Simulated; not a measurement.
# TbRu2AgB2, r2SCAN with spin-orbit coupling: a self-consistent calculation at fixed positions

Program: an electronic-structure code (development build), plane waves with its own PAW datasets. The cell is a crystal's, with a point defect. It was generated, and needn't be a real material.

## Input

Lengths are in Å, energies in eV and positions fractional. Keys for the starting density, mixing and convergence are left out.

```yaml
crystal:
  lattice:
    - [5.722052, -0.073495, 0.033412]
    - [-2.924674, 5.011715, -0.034259]
    - [0.018302, -0.011103, 3.150026]
  atoms:
    - { symbol: Tb, position: [0.004749, 0.982828, 0.007501], spin: 6, spin_axis: [0.58049, 0.31651, -0.75024] }
    - { symbol: Ru, position: [0.510169, 0.007919, 0.509554], spin: 2, spin_axis: [0.58049, 0.31651, -0.75024] }
    - { symbol: Ru, position: [0.504455, 0.505746, 0.497829], spin: 2, spin_axis: [0.58049, 0.31651, -0.75024] }
    - { symbol: Ag, position: [0.975107, 0.500075, 0.512082] }
    - { symbol: B, position: [0.358708, 0.692996, 0.040608] }
    - { symbol: B, position: [0.666729, 0.340371, 0.045522] }
kpoints:
  mp_grid: { grid: [4, 4, 6], shift: [0.0, 0.0, 0.0] }
magnetization:
  noncollinear: true
  spin_orbit: true
scf:
  occupations: { method: gaussian, width: 0.0143 }
hamiltonian:
  pseudopotentials: { kind: paw_fr }
  xc: r2scan
basis:
  ecutwfc: 500
```

## Result

- Free energy: -29615.8479 eV per cell, -4935.9746 eV per atom (its zero depends on the PAW datasets)
- Energy extrapolated to zero smearing: -29615.8479 eV per cell
- Valence electrons: 76
- k-points at the start of the run: 96
- Spin: spinor wavefunctions
- Total spin moment of the cell: about (3.5, 1.9, -4.6) μB

Electrons near each atom are the smooth valence density's integral over a sphere (radii in Å: Tb 1.40, Ru 1.40, Ag 1.40, B 1.15). The spheres may overlap, only waves up to 11 Å⁻¹ are summed, and the values aren't ionic charges. The spin moments are the program's own, under a smooth weight round each atom that overlaps its neighbours', so an atom can show some of a neighbour's spin and they needn't add up to the total.

| Atom | Electrons | Spin moment (x, y, z), μB |
|---|---|---|
| Tb 1 | 16.68 | 3.37, 1.84, -4.35 |
| Ru 2 | 15.29 | -0.03, -0.01, 0.03 |
| Ru 3 | 15.25 | -0.02, -0.01, 0.03 |
| Ag 4 | 18.45 | 0.00, 0.00, 0.00 |
| B 5 | 2.76 | -0.01, 0.00, 0.01 |
| B 6 | 2.92 | -0.01, 0.00, 0.01 |

Long-wave Fourier components of the smooth valence density, as its integral over the cell times exp(-iG·r), in electrons:

| h k l | d, Å | Re | Im |
|---|---|---|---|
| 1 -1 0 | 5.015 | -2.93 | -4.41 |
| 0 1 0 | 4.974 | -2.91 | 1.70 |
| 1 0 0 | 4.905 | 2.30 | 3.48 |
| 0 0 1 | 3.150 | -18.5 | 0.04 |
| 1 -2 0 | 2.901 | 6.71 | -1.23 |
| 2 -1 0 | 2.860 | 1.57 | -6.25 |
| 1 1 0 | 2.837 | 1.23 | -1.03 |
| 1 -1 1 | 2.684 | 20.7 | -1.53 |
| 0 1 -1 | 2.669 | 20.8 | 1.74 |
| 1 0 1 | 2.658 | 14.8 | -2.43 |
| 0 1 1 | 2.653 | 20.8 | 0.87 |
| 1 -1 -1 | 2.651 | 20.4 | 1.83 |
| 1 0 -1 | 2.643 | 15.0 | -3.12 |
| 2 -2 0 | 2.507 | 34.6 | 0.51 |

This state isn't known to be the ground state. An open f shell has many self-consistent states, and a run often ends in a higher one.
